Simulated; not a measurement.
# O2HgK2, r2SCAN: a self-consistent calculation at fixed positions

Program: an electronic-structure code (development build), plane waves with its own PAW datasets. The cell is a known structure type with other elements put in, then strained and with its atoms displaced. It was generated, and needn't be a real material.

## Input

Lengths are in Å, energies in eV and positions fractional. Keys for the starting density, mixing and convergence are left out.

```yaml
crystal:
  lattice:
    - [-0.007899, 4.066915, 0.026059]
    - [4.093221, -0.007899, -0.059311]
    - [2.141581, 1.986046, -6.743845]
  atoms:
    - { symbol: O, position: [0.124937, 0.157928, 0.71576] }
    - { symbol: O, position: [0.885479, 0.905254, 0.257103] }
    - { symbol: Hg, position: [0.01725, 0.014919, 0.996336] }
    - { symbol: K, position: [0.346791, 0.370951, 0.31315] }
    - { symbol: K, position: [0.637514, 0.639803, 0.688918] }
kpoints:
  mp_grid: { grid: [5, 5, 3], shift: [0.5, 0.0, 0.5] }
magnetization:
  spin_polarized: false
scf:
  occupations: { method: fermi_dirac, width: 0.0234 }
  lower_state_search: "off"
hamiltonian:
  pseudopotentials: { kind: paw }
  xc: r2scan
basis:
  ecutwfc: 500
```

## Result

- Free energy: -18049.8187 eV per cell, -3609.9637 eV per atom (its zero depends on the PAW datasets)
- Energy extrapolated to zero smearing: -18049.8187 eV per cell
- Valence electrons: 50
- k-points at the start of the run: 38
- Spin: not polarised

Electrons near each atom are the smooth valence density's integral over a sphere (radii in Å: O 0.95, Hg 1.40, K 1.40). The spheres may overlap, only waves up to 11 Å⁻¹ are summed, and the values aren't ionic charges.

| Atom | Electrons |
|---|---|
| O 1 | 5.67 |
| O 2 | 5.79 |
| Hg 3 | 19.44 |
| K 4 | 7.84 |
| K 5 | 7.84 |

Long-wave Fourier components of the smooth valence density, as the integral over the cell of the density times exp(-iG·r), in electrons:

| h k l | d, Å | Re | Im |
|---|---|---|---|
| 0 0 1 | 6.725 | 10.4 | 0.36 |
| 0 1 1 | 3.947 | 15.9 | -1.55 |
| 1 0 0 | 3.906 | 14.9 | -2.26 |
| 0 1 0 | 3.883 | 13.8 | -2.57 |
| 1 0 1 | 3.879 | 14.7 | -1.20 |
| 0 0 2 | 3.362 | -3.87 | -0.89 |
| 0 1 2 | 3.067 | 14.9 | -0.85 |
| 1 0 -1 | 3.031 | 15.2 | -0.28 |
| 1 0 2 | 2.993 | 14.4 | -1.52 |
| 0 1 -1 | 2.979 | 14.8 | 0.32 |
| 1 -1 0 | 2.890 | 30.4 | 2.07 |
| 1 1 1 | 2.879 | 29.9 | -3.32 |
| 1 -1 -1 | 2.684 | 6.44 | -0.84 |
| 1 1 2 | 2.658 | 3.61 | -1.60 |

This state isn't known to be the ground state.
